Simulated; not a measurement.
# Ce2Si4O8Cl2, PBE: a self-consistent calculation at fixed positions

Program: an electronic-structure code (development build), plane waves with its own PAW datasets. The cell is a known structure type with other elements put in, then strained and with its atoms displaced. It was generated, and needn't be a real material.

## Input

Lengths are in Å, energies in eV and positions fractional. Keys for the starting density, mixing and convergence are left out.

```yaml
crystal:
  lattice:
    - [4.519432, -0.060046, -0.001326]
    - [2.083038, 6.803929, 0.151822]
    - [0.102002, 1.427814, 8.520558]
  atoms:
    - { symbol: Ce, position: [0.195471, 0.024075, 0.236431] }
    - { symbol: Ce, position: [0.771396, 0.969617, 0.774323] }
    - { symbol: Si, position: [0.453328, 0.429068, 0.203152] }
    - { symbol: Si, position: [0.556839, 0.566185, 0.811634] }
    - { symbol: O, position: [0.849192, 0.855807, 0.09798] }
    - { symbol: O, position: [0.156259, 0.149999, 0.922114] }
    - { symbol: O, position: [0.643177, 0.230588, 0.213165] }
    - { symbol: O, position: [0.375168, 0.777544, 0.789238] }
    - { symbol: O, position: [0.547269, 0.611862, 0.190049] }
    - { symbol: O, position: [0.49308, 0.377361, 0.81724] }
    - { symbol: Si, position: [0.836078, 0.656762, 0.136076] }
    - { symbol: Si, position: [0.182664, 0.362688, 0.851291] }
    - { symbol: O, position: [0.10399, 0.459193, 0.179851] }
    - { symbol: O, position: [0.903328, 0.53993, 0.809284] }
    - { symbol: Cl, position: [0.848177, 0.789708, 0.45704] }
    - { symbol: Cl, position: [0.13565, 0.20987, 0.538671] }
kpoints:
  mp_grid: { grid: [4, 3, 2], shift: [0.5, 0.0, 0.5] }
magnetization:
  spin_polarized: false
scf:
  occupations: { method: fermi_dirac }
  lower_state_search: "off"
hamiltonian:
  pseudopotentials: { kind: paw }
  xc: pbe
basis:
  ecutwfc: 420
```

## Result

- Free energy: -22397.6453 eV per cell, -1399.8528 eV per atom (its zero depends on the PAW datasets)
- Energy extrapolated to zero smearing: -22397.1822 eV per cell
- Valence electrons: 102
- k-points at the start of the run: 12
- Spin: not polarised

Electrons near each atom are the smooth valence density's integral over a sphere (radii in Å: Ce 1.40, Si 1.40, O 0.95, Cl 1.28). The spheres may overlap, only waves up to 11 Å⁻¹ are summed, and the values aren't ionic charges.

| Atom | Electrons |
|---|---|
| Ce 1 | 9.23 |
| Ce 2 | 9.24 |
| Si 3 | 8.52 |
| Si 4 | 8.46 |
| O 5 | 5.96 |
| O 6 | 5.80 |
| O 7 | 5.96 |
| O 8 | 5.90 |
| O 9 | 6.21 |
| O 10 | 6.24 |
| Si 11 | 8.40 |
| Si 12 | 7.97 |
| O 13 | 6.07 |
| O 14 | 6.14 |
| Cl 15 | 6.21 |
| Cl 16 | 6.19 |

Long-wave Fourier components of the smooth valence density, as its integral over the cell times exp(-iG·r), in electrons:

| h k l | d, Å | Re | Im |
|---|---|---|---|
| 0 0 1 | 8.487 | 18.1 | -0.79 |
| 0 1 0 | 6.712 | 2.05 | 0.09 |
| 0 1 1 | 5.822 | -6.64 | -0.52 |
| 0 1 -1 | 4.841 | -4.39 | 0.20 |
| 1 0 0 | 4.335 | 4.99 | 2.19 |
| 0 0 2 | 4.243 | -27.3 | 0.83 |
| 1 1 0 | 4.227 | -5.95 | -0.64 |
| 0 1 2 | 3.935 | 7.64 | -0.44 |
| 1 0 -1 | 3.932 | -1.49 | 2.27 |
| 1 1 1 | 3.902 | 1.63 | -1.18 |
| 1 0 1 | 3.793 | -3.80 | -1.72 |
| 1 1 -1 | 3.676 | 1.66 | 2.25 |
| 0 2 0 | 3.356 | 1.56 | 1.16 |
| 0 2 1 | 3.342 | 2.42 | 0.10 |

This state isn't known to be the ground state.
